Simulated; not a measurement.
# GaBaGeH, r2SCAN: a self-consistent calculation at fixed positions

Program: an electronic-structure code (development build), plane waves with its own PAW datasets. The cell is disordered. It was generated, and needn't be a real material.

## Input

Lengths are in Å, energies in eV and positions fractional. Keys for the starting density, mixing and convergence are left out.

```yaml
crystal:
  lattice:
    - [4.911361, -0.885208, -0.589088]
    - [-0.675968, 4.341175, 0.542387]
    - [0.403875, 1.007237, 4.580967]
  atoms:
    - { symbol: Ga, position: [0.359596, 0.184328, 0.77006] }
    - { symbol: Ba, position: [0.726956, 0.740539, 0.032606] }
    - { symbol: Ge, position: [0.019125, 0.24004, 0.386153] }
    - { symbol: H, position: [0.101288, 0.376928, 0.932413] }
kpoints:
  mp_grid: { grid: [4, 5, 4], shift: [0.5, 0.0, 0.5] }
magnetization:
  spin_polarized: false
scf:
  occupations: { method: cold, width: 0.0235 }
  lower_state_search: "off"
hamiltonian:
  pseudopotentials: { kind: paw }
  xc: r2scan
basis:
  ecutwfc: 500
```

## Result

- Free energy: -14072.8381 eV per cell, -3518.2095 eV per atom (its zero depends on the PAW datasets)
- Energy extrapolated to zero smearing: -14072.8380 eV per cell
- Valence electrons: 38
- k-points at the start of the run: 40
- Spin: not polarised

Electrons near each atom are the smooth valence density's integral over a sphere (radii in Å: Ga 1.40, Ba 1.40, Ge 1.40, H 0.66). The spheres may overlap, only waves up to 11 Å⁻¹ are summed, and the values aren't ionic charges.

| Atom | Electrons |
|---|---|
| Ga 1 | 12.01 |
| Ba 2 | 7.48 |
| Ge 3 | 12.90 |
| H 4 | 0.58 |

Long-wave Fourier components of the smooth valence density, as its integral over the cell times exp(-iG·r), in electrons:

| h k l | d, Å | Re | Im |
|---|---|---|---|
| 1 0 0 | 4.728 | 4.55 | -4.30 |
| 0 0 1 | 4.463 | -0.98 | 2.22 |
| 0 1 0 | 3.961 | 4.01 | -16.0 |
| 1 -1 0 | 3.703 | 11.0 | 2.75 |
| 0 1 1 | 3.566 | 2.46 | 14.1 |
| 1 0 1 | 3.317 | -1.02 | -8.74 |
| 1 -1 -1 | 3.298 | -11.9 | -9.94 |
| 1 0 -1 | 3.178 | -15.7 | 15.4 |
| 1 1 0 | 2.635 | -11.7 | -7.09 |
| 0 1 -1 | 2.588 | -3.01 | 4.82 |
| 1 -1 1 | 2.545 | 14.2 | -4.50 |
| 1 1 1 | 2.541 | -11.5 | -1.06 |
| 2 -1 0 | 2.414 | -5.43 | 12.2 |
| 2 0 0 | 2.364 | 4.77 | 4.66 |

This state isn't known to be the ground state.
